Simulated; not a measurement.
# IBi2O4Yb, a composed functional: a self-consistent calculation at fixed positions

Program: an electronic-structure code (development build), plane waves with its own PAW datasets. The cell is a known structure type with other elements put in, at an estimated volume. It was generated, and needn't be a real material.

## Input

Lengths are in Å, energies in eV and positions fractional. Keys for the starting density, mixing and convergence are left out.

```yaml
crystal:
  lattice:
    - [4.005676, 0.0, 0.0]
    - [0.0, 4.005676, 0.0]
    - [0.0, 0.0, 9.269229]
  atoms:
    - { symbol: I, position: [0.0, 0.0, 0.5] }
    - { symbol: Bi, position: [0.5, 0.5, 0.7194] }
    - { symbol: Bi, position: [0.5, 0.5, 0.2806] }
    - { symbol: O, position: [0.5, 0.0, 0.847] }
    - { symbol: O, position: [0.0, 0.5, 0.847] }
    - { symbol: O, position: [0.5, 0.0, 0.153] }
    - { symbol: O, position: [0.0, 0.5, 0.153] }
    - { symbol: Yb, position: [0.0, 0.0, 0.0] }
kpoints:
  mp_grid: { grid: [5, 5, 2], shift: [0.0, 0.0, 0.5] }
magnetization:
  spin_polarized: false
scf:
  occupations: { method: fermi_dirac }
  lower_state_search: "off"
hamiltonian:
  pseudopotentials: { kind: paw }
  xc:
    exchange: { pbe: { weight: 1.0, kappa: 0.484, mu: 0.1512 } }
    correlation: pbe
basis:
  ecutwfc: 420
```

## Result

- Free energy: -47917.2286 eV per cell, -5989.6536 eV per atom (its zero depends on the PAW datasets)
- Energy extrapolated to zero smearing: -47917.0949 eV per cell
- Valence electrons: 95
- k-points at the start of the run: 6
- Spin: not polarised

Electrons near each atom are the smooth valence density's integral over a sphere (radii in Å: I 1.40, Bi 1.40, O 0.95, Yb 1.40). The spheres may overlap, only waves up to 11 Å⁻¹ are summed, and the values aren't ionic charges.

| Atom | Electrons |
|---|---|
| I 1 | 15.11 |
| Bi 2 | 12.63 |
| Bi 3 | 12.63 |
| O 4 | 5.57 |
| O 5 | 5.57 |
| O 6 | 5.57 |
| O 7 | 5.57 |
| Yb 8 | 21.86 |

Long-wave Fourier components of the smooth valence density, as its integral over the cell times exp(-iG·r), in electrons:

| h k l | d, Å | Re | Im |
|---|---|---|---|
| 0 0 1 | 9.269 | 15.0 | 0.00 |
| 0 0 2 | 4.635 | 5.45 | 0.00 |
| 0 1 0 | 4.006 | 11.3 | 0.00 |
| 1 0 0 | 4.006 | 11.3 | 0.00 |
| 0 1 1 | 3.677 | 10.1 | 0.00 |
| 0 1 -1 | 3.677 | 10.1 | 0.00 |
| 1 0 1 | 3.677 | 10.1 | 0.00 |
| 1 0 -1 | 3.677 | 10.1 | 0.00 |
| 0 0 3 | 3.090 | -2.60 | 0.00 |
| 0 1 2 | 3.031 | 41.2 | 0.00 |
| 0 1 -2 | 3.031 | 41.2 | 0.00 |
| 1 0 2 | 3.031 | 41.2 | 0.00 |
| 1 0 -2 | 3.031 | 41.2 | 0.00 |
| 1 1 0 | 2.832 | 22.8 | 0.00 |

This state isn't known to be the ground state.
